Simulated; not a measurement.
# Ga2O6La2, r2SCAN: a self-consistent calculation at fixed positions

Program: an electronic-structure code (development build), plane waves with its own PAW datasets. The cell is strained, with displaced atoms. It was generated, and needn't be a real material.

## Input

Lengths are in Å, energies in eV and positions fractional. Keys for the starting density, mixing and convergence are left out.

```yaml
crystal:
  lattice:
    - [2.865721, 1.618548, 4.563611]
    - [-2.809765, 1.641459, 4.520789]
    - [0.04782, -3.136934, 4.498223]
  atoms:
    - { symbol: Ga, position: [0.982082, 0.992205, 0.005369] }
    - { symbol: Ga, position: [0.496735, 0.487992, 0.509312] }
    - { symbol: O, position: [0.804448, 0.693622, 0.257523] }
    - { symbol: O, position: [0.233772, 0.840841, 0.692337] }
    - { symbol: O, position: [0.695863, 0.230862, 0.829643] }
    - { symbol: O, position: [0.181395, 0.288617, 0.7602] }
    - { symbol: O, position: [0.723159, 0.232357, 0.28502] }
    - { symbol: O, position: [0.312424, 0.765758, 0.15739] }
    - { symbol: La, position: [0.236822, 0.247222, 0.256519] }
    - { symbol: La, position: [0.745666, 0.750037, 0.744479] }
kpoints:
  mp_grid: { grid: [4, 4, 4], shift: [0.5, 0.0, 0.5] }
magnetization:
  spin_polarized: false
scf:
  occupations: { method: fermi_dirac }
  lower_state_search: "off"
hamiltonian:
  pseudopotentials: { kind: paw }
  xc: r2scan
basis:
  ecutwfc: 500
```

## Result

- Free energy: -23534.3496 eV per cell, -2353.4350 eV per atom (its zero depends on the PAW datasets)
- Energy extrapolated to zero smearing: -23534.3496 eV per cell
- Valence electrons: 84
- k-points at the start of the run: 32
- Spin: not polarised

Electrons near each atom are the smooth valence density's integral over a sphere (radii in Å: Ga 1.40, O 0.95, La 1.40). The spheres may overlap, only waves up to 11 Å⁻¹ are summed, and the values aren't ionic charges.

| Atom | Electrons |
|---|---|
| Ga 1 | 13.35 |
| Ga 2 | 12.52 |
| O 3 | 5.77 |
| O 4 | 5.77 |
| O 5 | 5.77 |
| O 6 | 5.74 |
| O 7 | 5.77 |
| O 8 | 5.73 |
| La 9 | 8.13 |
| La 10 | 8.10 |

Long-wave Fourier components of the smooth valence density, as the integral over the cell of the density times exp(-iG·r), in electrons:

| h k l | d, Å | Re | Im |
|---|---|---|---|
| 1 0 0 | 4.607 | 0.15 | 1.20 |
| 0 1 0 | 4.599 | 1.68 | -1.32 |
| 1 1 1 | 4.527 | 2.42 | 0.96 |
| 0 0 1 | 4.472 | 2.09 | 0.25 |
| 1 0 1 | 3.977 | 17.9 | 1.63 |
| 1 1 0 | 3.935 | 17.1 | -0.23 |
| 0 1 1 | 3.910 | 17.8 | 2.40 |
| 1 -1 0 | 2.837 | 15.1 | -2.37 |
| 2 1 1 | 2.813 | 16.7 | 3.70 |
| 1 2 1 | 2.785 | 16.6 | 4.46 |
| 0 1 -1 | 2.783 | 15.6 | -0.84 |
| 1 0 -1 | 2.763 | 13.1 | 0.65 |
| 1 1 2 | 2.741 | 17.0 | 0.05 |
| 2 0 1 | 2.421 | 8.23 | 2.38 |

This state isn't known to be the ground state.
